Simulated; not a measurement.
# IAs4O6Rb, a composed functional: a self-consistent calculation at fixed positions

Program: an electronic-structure code (development build), plane waves with its own PAW datasets. The cell is a known structure type with other elements put in, then strained and with its atoms displaced. It was generated, and needn't be a real material.

## Input

Lengths are in Å, energies in eV and positions fractional. Keys for the starting density, mixing and convergence are left out.

```yaml
crystal:
  lattice:
    - [2.66107, 4.592124, 0.003413]
    - [-2.608281, 4.561647, -0.085535]
    - [0.154553, -0.082384, 9.535239]
  atoms:
    - { symbol: I, position: [0.011274, 0.991247, 0.005038] }
    - { symbol: As, position: [0.324065, 0.337599, 0.221045] }
    - { symbol: As, position: [0.673694, 0.649412, 0.21645] }
    - { symbol: As, position: [0.32929, 0.338815, 0.790809] }
    - { symbol: As, position: [0.682317, 0.653297, 0.772575] }
    - { symbol: O, position: [0.50188, 0.487849, 0.322578] }
    - { symbol: O, position: [0.507604, 0.005123, 0.322378] }
    - { symbol: O, position: [0.983066, 0.506152, 0.32488] }
    - { symbol: O, position: [0.010392, 0.487303, 0.668702] }
    - { symbol: O, position: [0.506302, 0.998269, 0.674711] }
    - { symbol: O, position: [0.483321, 0.497879, 0.674817] }
    - { symbol: Rb, position: [0.995014, 0.017391, 0.490356] }
kpoints:
  mp_grid: { grid: [4, 4, 2], shift: [0.5, 0.0, 0.5] }
magnetization:
  spin_polarized: false
scf:
  occupations: { method: fermi_dirac, width: 0.0147 }
  lower_state_search: "off"
hamiltonian:
  pseudopotentials: { kind: paw }
  xc: { exchange: { pbe: 0.84, slater: 0.16 }, correlation: lda }
basis:
  ecutwfc: 420
```

## Result

- Free energy: -33754.7111 eV per cell, -2812.8926 eV per atom (its zero depends on the PAW datasets)
- Energy extrapolated to zero smearing: -33754.7111 eV per cell
- Valence electrons: 122
- k-points at the start of the run: 16
- Spin: not polarised

Electrons near each atom are the smooth valence density's integral over a sphere (radii in Å: I 1.40, As 1.40, O 0.95, Rb 1.40). The spheres may overlap, only waves up to 11 Å⁻¹ are summed, and the values aren't ionic charges.

| Atom | Electrons |
|---|---|
| I 1 | 15.15 |
| As 2 | 15.01 |
| As 3 | 14.88 |
| As 4 | 14.66 |
| As 5 | 14.87 |
| O 6 | 5.80 |
| O 7 | 5.75 |
| O 8 | 5.80 |
| O 9 | 5.76 |
| O 10 | 5.72 |
| O 11 | 5.74 |
| Rb 12 | 7.45 |

Long-wave Fourier components of the smooth valence density, as the integral over the cell of the density times exp(-iG·r), in electrons:

| h k l | d, Å | Re | Im |
|---|---|---|---|
| 0 0 1 | 9.530 | 3.01 | -1.25 |
| 0 0 2 | 4.765 | -43.8 | -0.53 |
| 1 0 0 | 4.589 | -13.0 | -0.24 |
| 1 1 0 | 4.576 | -15.2 | 0.00 |
| 0 1 0 | 4.542 | -18.0 | -1.62 |
| 1 0 1 | 4.167 | 7.70 | -2.42 |
| 0 1 -1 | 4.161 | 7.14 | 1.22 |
| 1 1 -1 | 4.154 | 7.90 | 1.55 |
| 1 0 -1 | 4.103 | 6.46 | -1.47 |
| 1 1 1 | 4.097 | 6.60 | -0.56 |
| 0 1 1 | 4.041 | 6.08 | 0.23 |
| 0 1 -2 | 3.351 | 40.2 | 0.42 |
| 1 0 2 | 3.339 | 40.2 | -1.84 |
| 1 1 -2 | 3.330 | 42.3 | -0.14 |

This state isn't known to be the ground state.
